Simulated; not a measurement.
# K2F6Co2, a composed functional: a self-consistent calculation at fixed positions

Program: an electronic-structure code (development build), plane waves with its own PAW datasets. The cell is strained, with displaced atoms. It was generated, and needn't be a real material.

## Input

Lengths are in Å, energies in eV and positions fractional. Keys for the starting density, mixing and convergence are left out.

```yaml
crystal:
  lattice:
    - [3.947405, -0.208934, -4.002609]
    - [-0.06227, 3.90543, 0.146664]
    - [4.089896, 0.084394, 4.1451]
  atoms:
    - { symbol: K, position: [0.998517, 0.024468, 0.997021] }
    - { symbol: K, position: [0.508945, 0.019865, 0.514021] }
    - { symbol: F, position: [0.259587, 0.501403, 0.753347] }
    - { symbol: F, position: [0.758837, 0.502249, 0.2466] }
    - { symbol: F, position: [0.029553, 0.00719, 0.498346] }
    - { symbol: F, position: [0.488334, 0.003125, 0.003706] }
    - { symbol: F, position: [0.259452, 0.484274, 0.221661] }
    - { symbol: F, position: [0.741419, 0.519572, 0.755408] }
    - { symbol: Co, position: [0.005303, 0.502392, 0.524756] }
    - { symbol: Co, position: [0.490892, 0.509225, 0.985681] }
kpoints:
  mp_grid: { grid: [3, 5, 3], shift: [0.0, 0.0, 0.5] }
magnetization:
  spin_polarized: false
scf:
  occupations: { method: cold, width: 0.05 }
  lower_state_search: "off"
hamiltonian:
  pseudopotentials: { kind: paw }
  xc: { exchange: r2scan, correlation: pbe }
basis:
  ecutwfc: 500
```

## Result

- Free energy: -18211.0861 eV per cell, -1821.1086 eV per atom (its zero depends on the PAW datasets)
- Energy extrapolated to zero smearing: -18211.0859 eV per cell
- Valence electrons: 94
- k-points at the start of the run: 23
- Spin: not polarised

Electrons near each atom are the smooth valence density's integral over a sphere (radii in Å: K 1.40, F 0.96, Co 1.39). The spheres may overlap, only waves up to 11 Å⁻¹ are summed, and the values aren't ionic charges.

| Atom | Electrons |
|---|---|
| K 1 | 7.86 |
| K 2 | 7.85 |
| F 3 | 6.81 |
| F 4 | 6.73 |
| F 5 | 6.77 |
| F 6 | 6.78 |
| F 7 | 6.76 |
| F 8 | 6.78 |
| Co 9 | 16.67 |
| Co 10 | 17.16 |

Long-wave Fourier components of the smooth valence density, as its integral over the cell times exp(-iG·r), in electrons:

| h k l | d, Å | Re | Im |
|---|---|---|---|
| 0 0 1 | 5.821 | 1.84 | 4.33 |
| 1 0 0 | 5.609 | -0.82 | -2.59 |
| 1 0 -1 | 4.063 | -27.8 | -0.70 |
| 1 0 1 | 4.015 | -27.3 | -0.96 |
| 0 1 0 | 3.896 | -27.7 | -0.82 |
| 1 -1 0 | 3.318 | 1.77 | 0.90 |
| 0 1 1 | 3.282 | -2.76 | -2.36 |
| 0 1 -1 | 3.195 | -0.23 | 3.28 |
| 1 1 0 | 3.094 | -0.75 | -0.81 |
| 1 -1 -1 | 2.923 | 23.9 | 3.84 |
| 0 0 2 | 2.910 | 23.0 | -3.94 |
| 1 -1 1 | 2.844 | 22.7 | 2.84 |
| 2 0 0 | 2.805 | 22.5 | 0.28 |
| 1 1 1 | 2.751 | 22.2 | -0.86 |

This state isn't known to be the ground state.
